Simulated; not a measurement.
# PbSb, a composed functional: a self-consistent calculation at fixed positions

Program: an electronic-structure code (development build), plane waves with its own PAW datasets. The cell is a known structure type with other elements put in, then strained and with its atoms displaced. It was generated, and needn't be a real material.

## Input

Lengths are in Å, energies in eV and positions fractional. Keys for the starting density, mixing and convergence are left out.

```yaml
crystal:
  lattice:
    - [0.012075, 3.179948, 3.150156]
    - [3.21166, -0.022495, 3.184726]
    - [3.201051, 3.203909, -0.011886]
  atoms:
    - { symbol: Pb, position: [0.004026, 0.027721, 0.96565] }
    - { symbol: Sb, position: [0.525092, 0.496797, 0.451002] }
kpoints:
  mp_grid: { grid: [5, 5, 5], shift: [0.5, 0.0, 0.5] }
magnetization:
  spin_polarized: false
scf:
  occupations: { method: fermi_dirac }
  lower_state_search: "off"
hamiltonian:
  pseudopotentials: { kind: paw }
  xc: { exchange: { b88: 0.18, slater: 0.82 }, correlation: pbe }
basis:
  ecutwfc: 420
```

## Result

- Free energy: -17903.8554 eV per cell, -8951.9277 eV per atom (its zero depends on the PAW datasets)
- Energy extrapolated to zero smearing: -17903.8278 eV per cell
- Valence electrons: 29
- k-points at the start of the run: 63
- Spin: not polarised

Electrons near each atom are the smooth valence density's integral over a sphere (radii in Å: Pb 1.40, Sb 1.40). The spheres may overlap, only waves up to 11 Å⁻¹ are summed, and the values aren't ionic charges.

| Atom | Electrons |
|---|---|
| Pb 1 | 11.94 |
| Sb 2 | 12.98 |

Long-wave Fourier components of the smooth valence density, as its integral over the cell times exp(-iG·r), in electrons:

| h k l | d, Å | Re | Im |
|---|---|---|---|
| 0 1 0 | 3.712 | -1.45 | -1.77 |
| 0 0 1 | 3.696 | -1.05 | -1.20 |
| 1 1 1 | 3.677 | -1.17 | -1.59 |
| 1 0 0 | 3.659 | -1.20 | 1.38 |
| 1 0 1 | 3.203 | 17.0 | 2.89 |
| 0 1 1 | 3.200 | 16.7 | 3.32 |
| 1 1 0 | 3.173 | 16.8 | -2.82 |
| 0 1 -1 | 2.271 | 11.3 | -3.91 |
| 1 1 2 | 2.264 | 11.0 | 4.30 |
| 1 -1 0 | 2.263 | 11.8 | -0.42 |
| 1 2 1 | 2.261 | 11.7 | 0.45 |
| 1 0 -1 | 2.245 | 10.9 | -4.22 |
| 2 1 1 | 2.238 | 11.8 | 0.04 |
| 1 -1 1 | 1.938 | -1.82 | 0.73 |

This state isn't known to be the ground state.
